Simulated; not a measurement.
# O6Co2Si2, PBE +U: a self-consistent calculation at fixed positions

Program: an electronic-structure code (development build), plane waves with its own PAW datasets. The cell is a known structure type with other elements put in, at an estimated volume. It was generated, and needn't be a real material.

## Input

Lengths are in Å, energies in eV and positions fractional. Keys for the starting density, mixing and convergence are left out.

```yaml
crystal:
  lattice:
    - [2.43510052, 4.21771687, 0.0]
    - [-2.43510052, 4.21771687, 0.0]
    - [0.0, -2.81180823, 5.19419652]
  atoms:
    - { symbol: O, position: [0.95163, 0.25, 0.75] }
    - { symbol: O, position: [0.54837, 0.95163, 0.75] }
    - { symbol: O, position: [0.25, 0.54837, 0.75] }
    - { symbol: O, position: [0.04837, 0.75, 0.25] }
    - { symbol: O, position: [0.45163, 0.04837, 0.25] }
    - { symbol: O, position: [0.75, 0.45163, 0.25] }
    - { symbol: Co, position: [0.0, 0.0, 0.0] }
    - { symbol: Co, position: [0.5, 0.5, 0.5] }
    - { symbol: Si, position: [0.25, 0.25, 0.75] }
    - { symbol: Si, position: [0.75, 0.75, 0.25] }
kpoints:
  mp_grid: { grid: [5, 5, 4], shift: [0.5, 0.5, 0.0] }
magnetization:
  spin_polarized: true
  magnetic_field: 200.9
scf:
  occupations: { method: fermi_dirac, width: 0.0228 }
hamiltonian:
  pseudopotentials: { kind: paw }
  xc: pbe
  hubbard:
    projectors: all-electron-ortho-atomic
    sites: [{ species: Co, l: d, u_eff: 6.91 }]
basis:
  ecutwfc: 420
```

## Result

- Free energy: -14924.4248 eV per cell, -1492.4425 eV per atom (its zero depends on the PAW datasets)
- Energy extrapolated to zero smearing: -14924.4248 eV per cell
- Valence electrons: 78
- k-points at the start of the run: 33
- Spin: collinear
- Total spin moment of the cell: about 6.0 μB

Electrons near each atom are the smooth valence density's integral over a sphere (radii in Å: O 0.95, Co 1.39, Si 1.40). The spheres may overlap, only waves up to 11 Å⁻¹ are summed, and the values aren't ionic charges. The spin moments are the program's own, from other spheres that don't overlap.

| Atom | Electrons | Spin moment, μB |
|---|---|---|
| O 1 | 5.97 | 0.03 |
| O 2 | 5.97 | 0.03 |
| O 3 | 5.97 | 0.03 |
| O 4 | 5.97 | 0.03 |
| O 5 | 5.97 | 0.03 |
| O 6 | 5.97 | 0.03 |
| Co 7 | 16.17 | 2.69 |
| Co 8 | 16.17 | 2.69 |
| Si 9 | 8.89 | 0.00 |
| Si 10 | 8.89 | 0.00 |

Long-wave Fourier components of the smooth valence density, as the integral over the cell of the density times exp(-iG·r), in electrons:

| h k l | d, Å | Re | Im |
|---|---|---|---|
| 1 0 -1 | 3.709 | 20.0 | 0.00 |
| 0 1 -1 | 3.709 | 20.0 | 0.00 |
| 1 1 0 | 3.709 | 20.0 | 0.00 |
| 0 1 1 | 2.862 | 29.6 | 0.00 |
| 1 0 1 | 2.862 | 29.6 | 0.00 |
| 1 1 -2 | 2.862 | 29.6 | 0.00 |
| 0 0 2 | 2.597 | -3.18 | 0.00 |
| 1 2 -1 | 2.435 | 11.7 | 0.00 |
| 1 -1 0 | 2.435 | 11.7 | 0.00 |
| 2 1 -1 | 2.435 | 11.7 | 0.00 |
| 2 1 0 | 2.205 | 17.2 | 0.00 |
| 1 2 0 | 2.205 | -17.2 | 0.00 |
| 1 -1 1 | 2.205 | -17.2 | 0.00 |
| 1 -1 -1 | 2.205 | 17.2 | 0.00 |

This state isn't known to be the ground state.
